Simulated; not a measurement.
# Rb3Hg6Sc, a composed functional: a self-consistent calculation at fixed positions

Program: an electronic-structure code (development build), plane waves with its own PAW datasets. The cell is a known structure type with other elements put in, at an estimated volume. It was generated, and needn't be a real material.

## Input

Lengths are in Å, energies in eV and positions fractional. Keys for the starting density, mixing and convergence are left out.

```yaml
crystal:
  lattice:
    - [0.0, 5.327575, 5.327575]
    - [5.327575, 0.0, 5.327575]
    - [5.327575, 5.327575, 0.0]
  atoms:
    - { symbol: Rb, position: [0.25, 0.25, 0.25] }
    - { symbol: Rb, position: [0.75, 0.75, 0.75] }
    - { symbol: Rb, position: [0.5, 0.5, 0.5] }
    - { symbol: Hg, position: [0.2299, 0.7701, 0.7701] }
    - { symbol: Hg, position: [0.7701, 0.2299, 0.7701] }
    - { symbol: Hg, position: [0.7701, 0.2299, 0.2299] }
    - { symbol: Hg, position: [0.2299, 0.7701, 0.2299] }
    - { symbol: Hg, position: [0.7701, 0.7701, 0.2299] }
    - { symbol: Hg, position: [0.2299, 0.2299, 0.7701] }
    - { symbol: Sc, position: [0.0, 0.0, 0.0] }
kpoints:
  mp_grid: { grid: [3, 3, 3], shift: [0.0, 0.0, 0.0] }
magnetization:
  spin_polarized: false
scf:
  occupations: { method: fermi_dirac }
  lower_state_search: "off"
hamiltonian:
  pseudopotentials: { kind: paw }
  xc: { exchange: r2scan, correlation: pbe }
basis:
  ecutwfc: 500
```

## Result

- Free energy: -94925.0124 eV per cell, -9492.5012 eV per atom (its zero depends on the PAW datasets)
- Energy extrapolated to zero smearing: -94924.9004 eV per cell
- Valence electrons: 158
- k-points at the start of the run: 4
- Spin: not polarised

Electrons near each atom are the smooth valence density's integral over a sphere (radii in Å: Rb 1.40, Hg 1.40, Sc 1.40). The spheres may overlap, only waves up to 11 Å⁻¹ are summed, and the values aren't ionic charges.

| Atom | Electrons |
|---|---|
| Rb 1 | 7.48 |
| Rb 2 | 7.48 |
| Rb 3 | 7.67 |
| Hg 4 | 18.68 |
| Hg 5 | 18.68 |
| Hg 6 | 18.68 |
| Hg 7 | 18.68 |
| Hg 8 | 18.68 |
| Hg 9 | 18.68 |
| Sc 10 | 10.47 |

Long-wave Fourier components of the smooth valence density, as its integral over the cell times exp(-iG·r), in electrons:

| h k l | d, Å | Re | Im |
|---|---|---|---|
| 0 0 1 | 6.152 | 15.7 | 0.00 |
| 0 1 0 | 6.152 | 15.7 | 0.00 |
| 1 0 0 | 6.152 | 15.7 | 0.00 |
| 1 1 1 | 6.152 | 15.7 | 0.00 |
| 0 1 1 | 5.328 | 37.2 | 0.00 |
| 1 0 1 | 5.328 | 37.2 | 0.00 |
| 1 1 0 | 5.328 | 37.2 | 0.00 |
| 0 1 -1 | 3.767 | -4.21 | 0.00 |
| 1 0 -1 | 3.767 | -4.21 | 0.00 |
| 1 1 2 | 3.767 | -4.21 | 0.00 |
| 1 2 1 | 3.767 | -4.21 | 0.00 |
| 1 -1 0 | 3.767 | -4.21 | 0.00 |
| 2 1 1 | 3.767 | -4.21 | 0.00 |
| 0 1 2 | 3.213 | -0.95 | 0.00 |

This state isn't known to be the ground state.
